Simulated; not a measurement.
# ReSnIr, PBE +U: a self-consistent calculation at fixed positions

Program: an electronic-structure code (development build), plane waves with its own PAW datasets. The cell is a known structure type with other elements put in, then strained and with its atoms displaced. It was generated, and needn't be a real material.

## Input

Lengths are in Å, energies in eV and positions fractional. Keys for the starting density, mixing and convergence are left out.

```yaml
crystal:
  lattice:
    - [-0.027192, 3.094768, 3.05865]
    - [3.055063, -0.014307, 3.045765]
    - [3.057379, 3.084199, -0.016623]
  atoms:
    - { symbol: Re, position: [0.979831, 0.991421, 0.010956] }
    - { symbol: Sn, position: [0.185795, 0.299155, 0.241081] }
    - { symbol: Ir, position: [0.544834, 0.491724, 0.481288] }
kpoints:
  mp_grid: { grid: [5, 5, 5], shift: [0.5, 0.5, 0.5] }
magnetization:
  spin_polarized: false
scf:
  occupations: { method: fermi_dirac }
  lower_state_search: "off"
hamiltonian:
  pseudopotentials: { kind: paw }
  xc: pbe
  hubbard:
    projectors: all-electron-ortho-atomic
    sites: [{ species: Re, l: d, u_eff: 1.71 }]
basis:
  ecutwfc: 420
```

## Result

- Free energy: -28821.3370 eV per cell, -9607.1123 eV per atom (its zero depends on the PAW datasets)
- Energy extrapolated to zero smearing: -28821.2585 eV per cell
- Valence electrons: 46
- k-points at the start of the run: 63
- Spin: not polarised

Electrons near each atom are the smooth valence density's integral over a sphere (radii in Å: Re 1.40, Sn 1.40, Ir 1.40). The spheres may overlap, only waves up to 11 Å⁻¹ are summed, and the values aren't ionic charges.

| Atom | Electrons |
|---|---|
| Re 1 | 13.58 |
| Sn 2 | 13.01 |
| Ir 3 | 16.03 |

Eigenvalues of the Hubbard occupation matrices (for one spin):

- Re 1 5d: 0.59 0.60 0.61 0.63 0.68

Long-wave Fourier components of the smooth valence density, as its integral over the cell times exp(-iG·r), in electrons:

| h k l | d, Å | Re | Im |
|---|---|---|---|
| 1 0 0 | 3.571 | 2.18 | -4.05 |
| 0 0 1 | 3.555 | -1.28 | -11.3 |
| 0 1 0 | 3.551 | -4.71 | -8.88 |
| 1 1 1 | 3.529 | -3.24 | 11.5 |
| 1 0 1 | 3.097 | 11.0 | -4.97 |
| 0 1 1 | 3.070 | 10.3 | 3.72 |
| 1 1 0 | 3.060 | 9.82 | -1.61 |
| 1 -1 0 | 2.189 | 16.0 | 2.04 |
| 0 1 -1 | 2.178 | 17.3 | -1.86 |
| 1 0 -1 | 2.178 | 16.8 | 0.45 |
| 2 1 1 | 2.175 | 16.2 | 1.79 |
| 1 1 2 | 2.171 | 17.6 | 1.46 |
| 1 2 1 | 2.157 | 17.3 | -0.44 |
| 2 0 1 | 1.869 | -4.13 | 5.90 |

This state isn't known to be the ground state.
